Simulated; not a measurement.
# Se4HfAl2, r2SCAN: a self-consistent calculation at fixed positions

Program: an electronic-structure code (development build), plane waves with its own PAW datasets. The cell is a known structure type with other elements put in, then strained and with its atoms displaced. It was generated, and needn't be a real material.

## Input

Lengths are in Å, energies in eV and positions fractional. Keys for the starting density, mixing and convergence are left out.

```yaml
crystal:
  lattice:
    - [-0.086474, 5.749095, 0.001722]
    - [5.860735, -0.086474, -0.063548]
    - [2.946065, 2.829713, -5.307116]
  atoms:
    - { symbol: Se, position: [0.383874, 0.370885, 0.719642] }
    - { symbol: Se, position: [0.621159, 0.123189, 0.265125] }
    - { symbol: Se, position: [0.872343, 0.886832, 0.724561] }
    - { symbol: Se, position: [0.107446, 0.648278, 0.234576] }
    - { symbol: Hf, position: [0.479231, 0.463521, 0.021983] }
    - { symbol: Al, position: [0.742311, 0.242348, 0.524327] }
    - { symbol: Al, position: [0.996129, 0.994048, 0.011184] }
kpoints:
  mp_grid: { grid: [4, 4, 4], shift: [0.5, 0.5, 0.5] }
magnetization:
  spin_polarized: false
scf:
  occupations: { method: fermi_dirac }
  lower_state_search: "off"
hamiltonian:
  pseudopotentials: { kind: paw }
  xc: r2scan
basis:
  ecutwfc: 500
```

## Result

- Free energy: -38730.9461 eV per cell, -5532.9923 eV per atom (its zero depends on the PAW datasets)
- Energy extrapolated to zero smearing: -38730.8528 eV per cell
- Valence electrons: 96
- k-points at the start of the run: 32
- Spin: not polarised

Electrons near each atom are the smooth valence density's integral over a sphere (radii in Å: Se 1.40, Hf 1.40, Al 1.40). The spheres may overlap, only waves up to 11 Å⁻¹ are summed, and the values aren't ionic charges.

| Atom | Electrons |
|---|---|
| Se 1 | 15.29 |
| Se 2 | 15.33 |
| Se 3 | 15.22 |
| Se 4 | 15.31 |
| Hf 5 | 24.13 |
| Al 6 | 2.37 |
| Al 7 | 2.24 |

Long-wave Fourier components of the smooth valence density, as its integral over the cell times exp(-iG·r), in electrons:

| h k l | d, Å | Re | Im |
|---|---|---|---|
| 0 0 1 | 5.275 | 17.2 | -3.22 |
| 0 1 1 | 5.170 | -19.5 | 1.32 |
| 0 1 0 | 5.074 | -17.2 | -6.05 |
| 1 0 0 | 5.047 | -20.2 | 0.33 |
| 1 0 1 | 5.047 | -18.1 | -4.41 |
| 1 -1 0 | 4.165 | 20.7 | -5.41 |
| 1 1 1 | 4.043 | 20.0 | 1.17 |
| 1 -1 -1 | 3.294 | 18.8 | -44.8 |
| 1 -1 1 | 3.244 | 11.7 | 40.4 |
| 1 1 2 | 3.232 | 26.3 | -43.1 |
| 1 1 0 | 3.186 | 19.0 | 51.8 |
| 0 1 2 | 3.045 | -17.0 | 2.89 |
| 1 0 -1 | 3.000 | -14.4 | -5.01 |
| 1 0 2 | 3.000 | -19.8 | -1.12 |

This state isn't known to be the ground state.
